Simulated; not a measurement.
# Si2GdV2, r2SCAN: a self-consistent calculation at fixed positions

Program: an electronic-structure code (development build), plane waves with its own PAW datasets. The cell is a known structure type with other elements put in, at an estimated volume. It was generated, and needn't be a real material.

## Input

Lengths are in Å, energies in eV and positions fractional. Keys for the starting density, mixing and convergence are left out.

```yaml
crystal:
  lattice:
    - [0.0, 4.27128854, 0.0]
    - [4.27128854, 0.0, 0.0]
    - [2.13564427, 2.13564427, -4.98468466]
  atoms:
    - { symbol: Si, position: [0.383, 0.383, 0.234] }
    - { symbol: Si, position: [0.617, 0.617, 0.766] }
    - { symbol: Gd, position: [0.0, 0.0, 0.0], spin: 7.0 }
    - { symbol: V, position: [0.75, 0.25, 0.5], spin: -2.0 }
    - { symbol: V, position: [0.25, 0.75, 0.5], spin: 2.0 }
kpoints:
  mp_grid: { grid: [5, 5, 4], shift: [0.0, 0.0, 0.0] }
magnetization:
  spin_polarized: true
scf:
  occupations: { method: gaussian, width: 0.0204 }
hamiltonian:
  pseudopotentials: { kind: paw }
  xc: r2scan
basis:
  ecutwfc: 500
```

## Result

- Free energy: -16460.6598 eV per cell, -3292.1320 eV per atom (its zero depends on the PAW datasets)
- Energy extrapolated to zero smearing: -16460.6593 eV per cell
- Valence electrons: 52
- k-points at the start of the run: 33
- Spin: collinear
- Total spin moment of the cell: about 7.5 μB

Electrons near each atom are the smooth valence density's integral over a sphere (radii in Å: Si 1.40, Gd 1.40, V 1.40). The spheres may overlap, only waves up to 11 Å⁻¹ are summed, and the values aren't ionic charges. The spin moments are the program's own, from other spheres that don't overlap.

| Atom | Electrons | Spin moment, μB |
|---|---|---|
| Si 1 | 3.69 | -0.02 |
| Si 2 | 3.69 | -0.02 |
| Gd 3 | 15.64 | 7.16 |
| V 4 | 12.19 | -1.61 |
| V 5 | 12.20 | 1.72 |

Long-wave Fourier components of the smooth valence density, as its integral over the cell times exp(-iG·r), in electrons:

| h k l | d, Å | Re | Im |
|---|---|---|---|
| 0 0 1 | 4.985 | -7.07 | 0.00 |
| 0 1 0 | 3.926 | 9.71 | 0.01 |
| 0 1 1 | 3.926 | 9.71 | -0.01 |
| 1 0 0 | 3.926 | 9.71 | -0.01 |
| 1 0 1 | 3.926 | 9.71 | 0.01 |
| 1 1 1 | 3.020 | -4.01 | 0.00 |
| 1 -1 0 | 3.020 | -4.00 | 0.00 |
| 0 1 2 | 2.623 | 9.93 | 0.02 |
| 0 1 -1 | 2.623 | 9.93 | -0.02 |
| 1 0 2 | 2.623 | 9.93 | -0.02 |
| 1 0 -1 | 2.623 | 9.93 | 0.02 |
| 1 1 0 | 2.583 | 23.8 | 0.00 |
| 1 1 2 | 2.583 | 23.8 | 0.00 |
| 1 -1 1 | 2.583 | 23.8 | 0.00 |

This state isn't known to be the ground state.
